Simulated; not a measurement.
# ReBa2O6Ca, PBE: a self-consistent calculation at fixed positions

Program: an electronic-structure code (development build), plane waves with its own PAW datasets. The cell is disordered. It was generated, and needn't be a real material.

## Input

Lengths are in Å, energies in eV and positions fractional. Keys for the starting density, mixing and convergence are left out.

```yaml
crystal:
  lattice:
    - [6.427072, 1.226214, -0.529769]
    - [0.199807, 5.316701, 0.239123]
    - [0.612284, 0.336898, 4.651054]
  atoms:
    - { symbol: Re, position: [0.028366, 0.226083, 0.583187] }
    - { symbol: Ba, position: [0.283596, 0.412814, 0.053597] }
    - { symbol: Ba, position: [0.591191, 0.844159, 0.92524] }
    - { symbol: O, position: [0.723519, 0.169861, 0.188923] }
    - { symbol: O, position: [0.36673, 0.087388, 0.507404] }
    - { symbol: O, position: [0.955446, 0.218301, 0.049674] }
    - { symbol: O, position: [0.534101, 0.378121, 0.478486] }
    - { symbol: O, position: [0.761374, 0.440909, 0.309645] }
    - { symbol: O, position: [0.921788, 0.521838, 0.862347] }
    - { symbol: Ca, position: [0.934879, 0.776657, 0.4102] }
kpoints:
  mp_grid: { grid: [3, 4, 4], shift: [0.5, 0.5, 0.5] }
magnetization:
  spin_polarized: false
scf:
  occupations: { method: fermi_dirac }
  lower_state_search: "off"
hamiltonian:
  pseudopotentials: { kind: paw }
  xc: pbe
basis:
  ecutwfc: 420
```

## Result

- Free energy: -27974.6058 eV per cell, -2797.4606 eV per atom (its zero depends on the PAW datasets)
- Energy extrapolated to zero smearing: -27974.4781 eV per cell
- Valence electrons: 81
- k-points at the start of the run: 24
- Spin: not polarised

Electrons near each atom are the smooth valence density's integral over a sphere (radii in Å: Re 1.40, Ba 1.40, O 0.95, Ca 1.40). The spheres may overlap, only waves up to 11 Å⁻¹ are summed, and the values aren't ionic charges.

| Atom | Electrons |
|---|---|
| Re 1 | 13.49 |
| Ba 2 | 7.54 |
| Ba 3 | 7.48 |
| O 4 | 5.54 |
| O 5 | 5.51 |
| O 6 | 5.53 |
| O 7 | 5.41 |
| O 8 | 5.54 |
| O 9 | 5.66 |
| Ca 10 | 8.72 |

Long-wave Fourier components of the smooth valence density, as the integral over the cell of the density times exp(-iG·r), in electrons:

| h k l | d, Å | Re | Im |
|---|---|---|---|
| 1 0 0 | 6.400 | 13.1 | 10.1 |
| 0 1 0 | 5.164 | -4.88 | -20.0 |
| 0 0 1 | 4.666 | -7.30 | -5.27 |
| 1 1 0 | 4.520 | -7.12 | -7.59 |
| 1 0 1 | 3.836 | 4.12 | 5.82 |
| 1 0 -1 | 3.708 | -10.7 | -0.25 |
| 0 1 1 | 3.669 | -6.31 | 6.37 |
| 1 -1 0 | 3.655 | 0.85 | 2.07 |
| 1 1 1 | 3.464 | 6.16 | -8.17 |
| 0 1 -1 | 3.287 | -1.54 | 3.50 |
| 2 0 0 | 3.200 | 11.8 | 7.47 |
| 1 1 -1 | 3.065 | -9.98 | 10.6 |
| 2 1 0 | 3.026 | 0.29 | -3.59 |
| 1 -1 -1 | 2.961 | -1.56 | 13.4 |

This state isn't known to be the ground state.
